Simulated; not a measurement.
# Ni2F4, a composed functional: a self-consistent calculation at fixed positions

Program: an electronic-structure code (development build), plane waves with its own PAW datasets. The cell is a known structure type with other elements put in, at an estimated volume. It was generated, and needn't be a real material.

## Input

Lengths are in Å, energies in eV and positions fractional. Keys for the starting density, mixing and convergence are left out.

```yaml
crystal:
  lattice:
    - [4.7531249, 0.0, 0.0]
    - [0.0, 4.7531249, 0.0]
    - [0.0, 0.0, 3.22109003]
  atoms:
    - { symbol: Ni, position: [0.0, 0.0, 0.0], spin: 2.0 }
    - { symbol: Ni, position: [0.5, 0.5, 0.5], spin: 2.0 }
    - { symbol: F, position: [0.30341, 0.30341, 0.0], spin: 0.0 }
    - { symbol: F, position: [0.19659, 0.80341, 0.5], spin: 0.0 }
    - { symbol: F, position: [0.69659, 0.69659, 0.0], spin: 0.0 }
    - { symbol: F, position: [0.80341, 0.19659, 0.5], spin: 0.0 }
kpoints:
  mp_grid: { grid: [2, 2, 3], shift: [0, 0, 0] }
magnetization:
  spin_polarized: true
scf:
  occupations: { method: gaussian, width: 0.1586 }
  lower_state_search: full
hamiltonian:
  pseudopotentials: { kind: paw }
  xc:
    exchange: hjs_pbesol
    correlation: pbesol
    exx: { coeff: 0.214, omega: 0.183 }
basis:
  ecutwfc: 420
```

## Result

The hybrid ran on the mesh above. Its free energy and density were then corrected to a 4×4×6 mesh, by adding the change that a PBEsol run showed between the two meshes.

- Free energy: -14834.8566 eV per cell, -2472.4761 eV per atom (its zero depends on the PAW datasets)
- Valence electrons: 64
- Spin: collinear
- Total spin moment of the cell: about 0.0 μB

Electrons near each atom are the smooth valence density's integral over a sphere (radii in Å: Ni 1.38, F 0.96). The spheres may overlap, only waves up to 11 Å⁻¹ are summed, and the values aren't ionic charges. The spin moments are the program's own, from other spheres that don't overlap.

| Atom | Electrons | Spin moment, μB |
|---|---|---|
| Ni 1 | 17.27 | -1.76 |
| Ni 2 | 17.27 | 1.76 |
| F 3 | 6.74 | 0.03 |
| F 4 | 6.74 | -0.03 |
| F 5 | 6.74 | 0.03 |
| F 6 | 6.74 | -0.03 |

Long-wave Fourier components of the smooth valence density, as its integral over the cell times exp(-iG·r), in electrons:

| h k l | d, Å | Re | Im |
|---|---|---|---|
| 1 1 0 | 3.361 | 30.5 | 0.00 |
| 1 -1 0 | 3.361 | 30.5 | 0.00 |
| 0 1 1 | 2.667 | 18.5 | 0.00 |
| 0 1 -1 | 2.667 | 18.5 | 0.00 |
| 1 0 1 | 2.667 | 18.5 | 0.00 |
| 1 0 -1 | 2.667 | 18.5 | 0.00 |
| 0 2 0 | 2.377 | 9.05 | 0.00 |
| 2 0 0 | 2.377 | 9.05 | 0.00 |
| 1 1 1 | 2.325 | -16.5 | 0.00 |
| 1 1 -1 | 2.325 | -16.5 | 0.00 |
| 1 -1 1 | 2.325 | 16.5 | 0.00 |
| 1 -1 -1 | 2.325 | 16.5 | 0.00 |
| 1 2 0 | 2.126 | 9.98 | 0.00 |
| 1 -2 0 | 2.126 | -9.98 | 0.00 |

This state isn't known to be the ground state.
